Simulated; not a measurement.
# O4Br4In4, PBE: a self-consistent calculation at fixed positions

Program: an electronic-structure code (development build), plane waves with its own PAW datasets. The cell is a crystal's, with a point defect. It was generated, and needn't be a real material.

## Input

Lengths are in Å, energies in eV and positions fractional. Keys for the starting density, mixing and convergence are left out.

```yaml
crystal:
  lattice:
    - [-4.873145, -0.003681, 4.116678]
    - [4.86252, -0.044033, 4.104066]
    - [-0.029907, 5.93712, 4.075849]
  atoms:
    - { symbol: O, position: [0.746557, 0.984562, 0.518195] }
    - { symbol: O, position: [0.008767, 0.272103, 0.976685] }
    - { symbol: O, position: [0.244919, 0.002961, 0.490251] }
    - { symbol: O, position: [0.005454, 0.739639, 0.017411] }
    - { symbol: Br, position: [0.492641, 0.504707, 0.990841] }
    - { symbol: Br, position: [0.99575, 0.514395, 0.501963] }
    - { symbol: Br, position: [0.50937, 0.497101, 0.506669] }
    - { symbol: Br, position: [0.50502, 0.012187, 0.989875] }
    - { symbol: In, position: [0.670032, 0.342473, 0.24914] }
    - { symbol: In, position: [0.080354, 0.91968, 0.253086] }
    - { symbol: In, position: [0.336233, 0.681371, 0.733121] }
    - { symbol: In, position: [0.923188, 0.087279, 0.75745] }
kpoints:
  mp_grid: { grid: [3, 3, 3], shift: [0.0, 0.0, 0.5] }
magnetization:
  spin_polarized: false
scf:
  occupations: { method: fermi_dirac }
  lower_state_search: "off"
hamiltonian:
  pseudopotentials: { kind: paw }
  xc: pbe
basis:
  ecutwfc: 420
```

## Result

- Free energy: -35789.1629 eV per cell, -2982.4302 eV per atom (its zero depends on the PAW datasets)
- Energy extrapolated to zero smearing: -35789.1391 eV per cell
- Valence electrons: 104
- k-points at the start of the run: 14
- Spin: not polarised

Electrons near each atom are the smooth valence density's integral over a sphere (radii in Å: O 0.95, Br 1.40, In 1.40). The spheres may overlap, only waves up to 11 Å⁻¹ are summed, and the values aren't ionic charges.

| Atom | Electrons |
|---|---|
| O 1 | 5.42 |
| O 2 | 5.42 |
| O 3 | 5.43 |
| O 4 | 5.43 |
| Br 5 | 6.26 |
| Br 6 | 6.30 |
| Br 7 | 6.34 |
| Br 8 | 6.28 |
| In 9 | 11.27 |
| In 10 | 11.32 |
| In 11 | 11.33 |
| In 12 | 11.27 |

Long-wave Fourier components of the smooth valence density, as the integral over the cell of the density times exp(-iG·r), in electrons:

| h k l | d, Å | Re | Im |
|---|---|---|---|
| 0 0 1 | 5.960 | -0.84 | 1.42 |
| 0 1 0 | 5.584 | 7.31 | 1.01 |
| 1 0 0 | 5.571 | 8.60 | -0.12 |
| 1 0 1 | 5.554 | 8.36 | -0.54 |
| 0 1 1 | 5.519 | -7.29 | -1.30 |
| 1 -1 0 | 4.868 | -0.16 | -1.26 |
| 1 1 1 | 4.110 | 0.05 | 0.47 |
| 1 -1 1 | 3.786 | -33.1 | -0.24 |
| 1 -1 -1 | 3.755 | 31.0 | 1.44 |
| 1 1 0 | 3.402 | 31.2 | -1.47 |
| 0 1 -1 | 3.378 | 1.72 | -2.76 |
| 1 1 2 | 3.365 | -30.0 | 1.58 |
| 1 0 -1 | 3.365 | -2.28 | 0.83 |
| 1 0 2 | 3.354 | -3.59 | 1.23 |

This state isn't known to be the ground state.
